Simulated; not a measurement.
# HoS2Rb, r2SCAN: a self-consistent calculation at fixed positions

Program: an electronic-structure code (development build), plane waves with its own PAW datasets. The cell is strained, with displaced atoms. It was generated, and needn't be a real material.

## Input

Lengths are in Å, energies in eV and positions fractional. Keys for the starting density, mixing and convergence are left out.

```yaml
crystal:
  lattice:
    - [1.906146, 3.549693, 0.087596]
    - [-2.005181, 3.606872, 0.030643]
    - [0.140437, -2.256759, 7.738287]
  atoms:
    - { symbol: Ho, position: [0.555117, 0.460828, 0.498666] }
    - { symbol: S, position: [0.252288, 0.258748, 0.680552] }
    - { symbol: S, position: [0.815173, 0.734248, 0.332642] }
    - { symbol: Rb, position: [0.984192, 0.995926, 0.007888] }
kpoints:
  mp_grid: { grid: [5, 5, 3], shift: [0.0, 0.0, 0.0] }
magnetization:
  spin_polarized: false
scf:
  occupations: { method: gaussian, width: 0.0538 }
  lower_state_search: standard
hamiltonian:
  pseudopotentials: { kind: paw }
  xc: r2scan
basis:
  ecutwfc: 500
```

## Result

- Free energy: -16424.9970 eV per cell, -4106.2493 eV per atom (its zero depends on the PAW datasets)
- Energy extrapolated to zero smearing: -16424.9756 eV per cell
- Valence electrons: 42
- k-points at the start of the run: 38
- Spin: not polarised

Electrons near each atom are the smooth valence density's integral over a sphere (radii in Å: Ho 1.40, S 1.32, Rb 1.40). The spheres may overlap, only waves up to 11 Å⁻¹ are summed, and the values aren't ionic charges.

| Atom | Electrons |
|---|---|
| Ho 1 | 18.94 |
| S 2 | 5.41 |
| S 3 | 5.45 |
| Rb 4 | 7.47 |

Long-wave Fourier components of the smooth valence density, as the integral over the cell of the density times exp(-iG·r), in electrons:

| h k l | d, Å | Re | Im |
|---|---|---|---|
| 0 0 1 | 7.772 | -16.6 | -0.32 |
| 0 0 2 | 3.886 | 16.5 | 0.10 |
| 1 1 -1 | 3.517 | -7.43 | 2.11 |
| 1 1 0 | 3.451 | 13.0 | 0.40 |
| 0 1 0 | 3.430 | -9.85 | -3.45 |
| 1 0 0 | 3.373 | -7.59 | 5.14 |
| 0 1 -1 | 3.337 | 13.3 | 3.42 |
| 1 0 -1 | 3.219 | 12.0 | -3.25 |
| 1 1 -2 | 3.003 | 21.1 | -1.03 |
| 1 0 1 | 2.983 | 20.9 | -5.30 |
| 0 1 1 | 2.971 | 22.0 | 3.18 |
| 1 1 1 | 2.885 | -6.41 | 0.86 |
| 0 1 -2 | 2.798 | -4.76 | -2.06 |
| 1 0 -2 | 2.689 | -5.25 | 4.78 |

This state isn't known to be the ground state. Spin polarisation was switched off, and a magnetic state may lie much lower.
